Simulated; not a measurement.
# PbNiO3, a composed functional: a self-consistent calculation at fixed positions

Program: an electronic-structure code (development build), plane waves with its own PAW datasets. The cell is a known structure type with other elements put in, at an estimated volume. It was generated, and needn't be a real material.

## Input

Lengths are in Å, energies in eV and positions fractional. Keys for the starting density, mixing and convergence are left out.

```yaml
crystal:
  lattice:
    - [3.82762205, 0.0, 0.0]
    - [0.0, 3.82762205, 0.0]
    - [0.0, 0.0, 4.07372019]
  atoms:
    - { symbol: Pb, position: [0.0, 0.0, 0.0] }
    - { symbol: Ni, position: [0.5, 0.5, 0.5382] }
    - { symbol: O, position: [0.5, 0.5, 0.113] }
    - { symbol: O, position: [0.5, 0.0, 0.615] }
    - { symbol: O, position: [0.0, 0.5, 0.615] }
kpoints:
  mp_grid: { grid: [5, 5, 5], shift: [0.5, 0.5, 0.5] }
magnetization:
  spin_polarized: false
scf:
  occupations: { method: fermi_dirac }
  lower_state_search: "off"
hamiltonian:
  pseudopotentials: { kind: paw }
  xc:
    exchange: { pbe: { weight: 1.0, kappa: 1.174, mu: 0.1409 } }
    correlation: pbe
basis:
  ecutwfc: 420
```

## Result

- Free energy: -19263.5945 eV per cell, -3852.7189 eV per atom (its zero depends on the PAW datasets)
- Energy extrapolated to zero smearing: -19263.5225 eV per cell
- Valence electrons: 50
- k-points at the start of the run: 18
- Spin: not polarised

Electrons near each atom are the smooth valence density's integral over a sphere (radii in Å: Pb 1.40, Ni 1.38, O 0.95). The spheres may overlap, only waves up to 11 Å⁻¹ are summed, and the values aren't ionic charges.

| Atom | Electrons |
|---|---|
| Pb 1 | 11.78 |
| Ni 2 | 18.59 |
| O 3 | 5.57 |
| O 4 | 5.57 |
| O 5 | 5.57 |

Long-wave Fourier components of the smooth valence density, as the integral over the cell of the density times exp(-iG·r), in electrons:

| h k l | d, Å | Re | Im |
|---|---|---|---|
| 0 0 1 | 4.074 | -8.86 | 6.97 |
| 0 1 0 | 3.828 | -10.6 | 0.00 |
| 1 0 0 | 3.828 | -10.6 | 0.00 |
| 0 1 1 | 2.789 | 16.2 | -0.31 |
| 0 1 -1 | 2.789 | 16.2 | 0.31 |
| 1 0 1 | 2.789 | 16.2 | -0.31 |
| 1 0 -1 | 2.789 | 16.2 | 0.31 |
| 1 1 0 | 2.707 | 15.2 | 0.00 |
| 1 -1 0 | 2.707 | 15.2 | 0.00 |
| 1 1 1 | 2.254 | 1.94 | -4.17 |
| 1 1 -1 | 2.254 | 1.94 | 4.17 |
| 1 -1 1 | 2.254 | 1.94 | -4.17 |
| 1 -1 -1 | 2.254 | 1.94 | 4.17 |
| 0 0 2 | 2.037 | 15.1 | -14.0 |

This state isn't known to be the ground state. Spin polarisation was switched off, and a magnetic state may lie much lower.
